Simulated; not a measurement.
# ON2Be2, r2SCAN: a self-consistent calculation at fixed positions

Program: an electronic-structure code (development build), plane waves with its own PAW datasets. The cell is a known structure type with other elements put in, at an estimated volume. It was generated, and needn't be a real material.

## Input

Lengths are in Å, energies in eV and positions fractional. Keys for the starting density, mixing and convergence are left out.

```yaml
crystal:
  lattice:
    - [1.412008, 2.445665, 0.0]
    - [-1.412008, 2.445665, 0.0]
    - [0.0, 0.0, 4.861976]
  atoms:
    - { symbol: O, position: [0.0, 0.0, 0.0] }
    - { symbol: "N", position: [0.33333, 0.33334, 0.2759] }
    - { symbol: "N", position: [0.66667, 0.66666, 0.7241] }
    - { symbol: Be, position: [0.33333, 0.33334, 0.622] }
    - { symbol: Be, position: [0.66667, 0.66666, 0.378] }
kpoints:
  mp_grid: { grid: [7, 7, 4], shift: [0.0, 0.0, 0.5] }
magnetization:
  spin_polarized: false
scf:
  occupations: { method: fermi_dirac, width: 0.0166 }
  lower_state_search: "off"
hamiltonian:
  pseudopotentials: { kind: paw }
  xc: r2scan
basis:
  ecutwfc: 500
```

## Result

- Free energy: -1518.4667 eV per cell, -303.6933 eV per atom (its zero depends on the PAW datasets)
- Energy extrapolated to zero smearing: -1518.4648 eV per cell
- Valence electrons: 20
- k-points at the start of the run: 24
- Spin: not polarised

Electrons near each atom are the smooth valence density's integral over a sphere (radii in Å: O 0.95, N 1.02, Be 1.31). The spheres may overlap, only waves up to 11 Å⁻¹ are summed, and the values aren't ionic charges.

| Atom | Electrons |
|---|---|
| O 1 | 5.26 |
| N 2 | 4.96 |
| N 3 | 4.96 |
| Be 4 | 4.18 |
| Be 5 | 4.18 |

Long-wave Fourier components of the smooth valence density, as its integral over the cell times exp(-iG·r), in electrons:

| h k l | d, Å | Re | Im |
|---|---|---|---|
| 0 0 1 | 4.862 | 2.06 | 0.00 |
| 0 1 0 | 2.446 | 0.53 | 0.00 |
| 1 0 0 | 2.446 | 0.53 | 0.00 |
| 1 1 0 | 2.446 | 0.53 | 0.00 |
| 0 0 2 | 2.431 | -1.53 | 0.00 |
| 0 1 1 | 2.185 | -0.04 | 0.00 |
| 0 1 -1 | 2.185 | 7.69 | 0.00 |
| 1 0 1 | 2.185 | -0.04 | 0.00 |
| 1 0 -1 | 2.185 | 7.69 | 0.00 |
| 1 1 1 | 2.185 | 7.69 | 0.00 |
| 1 1 -1 | 2.185 | -0.04 | 0.00 |
| 0 1 2 | 1.724 | 4.68 | 0.00 |
| 0 1 -2 | 1.724 | 2.73 | 0.00 |
| 1 0 2 | 1.724 | 4.68 | 0.00 |

This state isn't known to be the ground state.
